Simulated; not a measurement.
# AgPTaO4, a composed functional: a self-consistent calculation at fixed positions

Program: an electronic-structure code (development build), plane waves with its own PAW datasets. The cell is a crystal's, with a point defect. It was generated, and needn't be a real material.

## Input

Lengths are in Å, energies in eV and positions fractional. Keys for the starting density, mixing and convergence are left out.

```yaml
crystal:
  lattice:
    - [-2.783428, 2.778555, 3.147046]
    - [2.89147, -2.838161, 3.2868]
    - [2.732796, 2.78753, -3.196734]
  atoms:
    - { symbol: Ag, position: [0.263786, 0.753669, 0.495604] }
    - { symbol: P, position: [0.007569, 0.984369, 0.030169] }
    - { symbol: Ta, position: [0.528446, 0.496909, 0.013665] }
    - { symbol: O, position: [0.040029, 0.660126, 0.999706] }
    - { symbol: O, position: [0.306, 0.316431, 0.32027] }
    - { symbol: O, position: [0.709817, 0.039772, 0.021663] }
    - { symbol: O, position: [0.933088, 0.971561, 0.658724] }
kpoints:
  mp_grid: { grid: [4, 4, 5], shift: [0.0, 0.0, 0.0] }
magnetization:
  spin_polarized: false
scf:
  occupations: { method: fermi_dirac }
  lower_state_search: "off"
hamiltonian:
  pseudopotentials: { kind: paw }
  xc: { exchange: slater, correlation: vwn5 }
basis:
  ecutwfc: 420
```

## Result

- Free energy: -20083.1935 eV per cell, -2869.0276 eV per atom (its zero depends on the PAW datasets)
- Energy extrapolated to zero smearing: -20083.0549 eV per cell
- Valence electrons: 61
- k-points at the start of the run: 42
- Spin: not polarised

Electrons near each atom are the smooth valence density's integral over a sphere (radii in Å: Ag 1.40, P 1.39, Ta 1.40, O 0.95). The spheres may overlap, only waves up to 11 Å⁻¹ are summed, and the values aren't ionic charges.

| Atom | Electrons |
|---|---|
| Ag 1 | 18.18 |
| P 2 | 7.89 |
| Ta 3 | 10.58 |
| O 4 | 5.66 |
| O 5 | 5.75 |
| O 6 | 5.75 |
| O 7 | 5.59 |

Long-wave Fourier components of the smooth valence density, as its integral over the cell times exp(-iG·r), in electrons:

| h k l | d, Å | Re | Im |
|---|---|---|---|
| 0 1 0 | 4.302 | -0.44 | 14.6 |
| 0 1 -1 | 4.245 | -1.33 | -16.2 |
| 1 0 0 | 4.171 | -0.54 | -12.6 |
| 1 0 -1 | 4.166 | 3.04 | 15.0 |
| 1 -1 0 | 3.990 | -0.40 | 1.50 |
| 0 0 1 | 3.920 | 0.89 | -2.55 |
| 1 1 -1 | 3.215 | -7.83 | 1.63 |
| 1 -1 -1 | 2.811 | 10.3 | -1.41 |
| 1 -1 1 | 2.782 | 9.74 | -2.44 |
| 0 2 -1 | 2.549 | 16.8 | -12.2 |
| 1 1 0 | 2.499 | 16.0 | 10.4 |
| 1 1 -2 | 2.474 | 14.9 | 8.34 |
| 2 0 -1 | 2.461 | 16.5 | -14.7 |
| 1 -2 0 | 2.382 | -4.70 | 21.0 |

This state isn't known to be the ground state.
